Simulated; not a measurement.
# P2Au2Eu2, PBE: a self-consistent calculation at fixed positions

Program: an electronic-structure code (development build), plane waves with its own PAW datasets. The cell is a crystal's, with a point defect. It was generated, and needn't be a real material.

## Input

Lengths are in Å, energies in eV and positions fractional. Keys for the starting density, mixing and convergence are left out.

```yaml
crystal:
  lattice:
    - [4.255335, -0.019494, 0.008914]
    - [-2.14455, 3.683304, -0.020872]
    - [0.017067, -0.036292, 8.159752]
  atoms:
    - { symbol: P, position: [0.339777, 0.660936, 0.245961] }
    - { symbol: P, position: [0.668758, 0.333216, 0.753914] }
    - { symbol: Au, position: [0.995899, 0.998006, 0.004945] }
    - { symbol: Eu, position: [0.998733, 0.998588, 0.497213] }
    - { symbol: Au, position: [0.326928, 0.666173, 0.749944] }
    - { symbol: Eu, position: [0.667905, 0.328934, 0.253915] }
kpoints:
  mp_grid: { grid: [5, 5, 3], shift: [0.0, 0.5, 0.0] }
magnetization:
  spin_polarized: false
scf:
  occupations: { method: fermi_dirac }
  lower_state_search: "off"
hamiltonian:
  pseudopotentials: { kind: paw }
  xc: pbe
basis:
  ecutwfc: 420
```

## Result

- Free energy: -45331.5686 eV per cell, -7555.2614 eV per atom (its zero depends on the PAW datasets)
- Energy extrapolated to zero smearing: -45330.8636 eV per cell
- Valence electrons: 82
- k-points at the start of the run: 38
- Spin: not polarised

Electrons near each atom are the smooth valence density's integral over a sphere (radii in Å: P 1.39, Au 1.40, Eu 1.40). The spheres may overlap, only waves up to 11 Å⁻¹ are summed, and the values aren't ionic charges.

| Atom | Electrons |
|---|---|
| P 1 | 4.90 |
| P 2 | 4.56 |
| Au 3 | 17.70 |
| Eu 4 | 14.81 |
| Au 5 | 17.99 |
| Eu 6 | 15.26 |

Long-wave Fourier components of the smooth valence density, as the integral over the cell of the density times exp(-iG·r), in electrons:

| h k l | d, Å | Re | Im |
|---|---|---|---|
| 0 0 1 | 8.159 | 2.13 | 1.34 |
| 0 0 2 | 4.080 | -5.89 | 0.05 |
| 1 -1 0 | 3.697 | 9.30 | 2.33 |
| 0 1 0 | 3.673 | 10.1 | 2.15 |
| 1 0 0 | 3.668 | 10.4 | -1.81 |
| 1 -1 1 | 3.378 | -13.5 | -1.58 |
| 0 1 -1 | 3.361 | 18.9 | 2.20 |
| 1 -1 -1 | 3.357 | 18.3 | 2.35 |
| 1 0 -1 | 3.346 | -14.3 | 1.23 |
| 1 0 1 | 3.344 | 19.1 | -1.17 |
| 0 1 1 | 3.338 | -14.1 | -1.62 |
| 1 -1 2 | 2.751 | 31.9 | -2.20 |
| 0 1 -2 | 2.742 | 30.1 | -0.76 |
| 1 0 -2 | 2.729 | 30.7 | 2.78 |

This state isn't known to be the ground state. Spin polarisation was switched off, and a magnetic state may lie much lower.
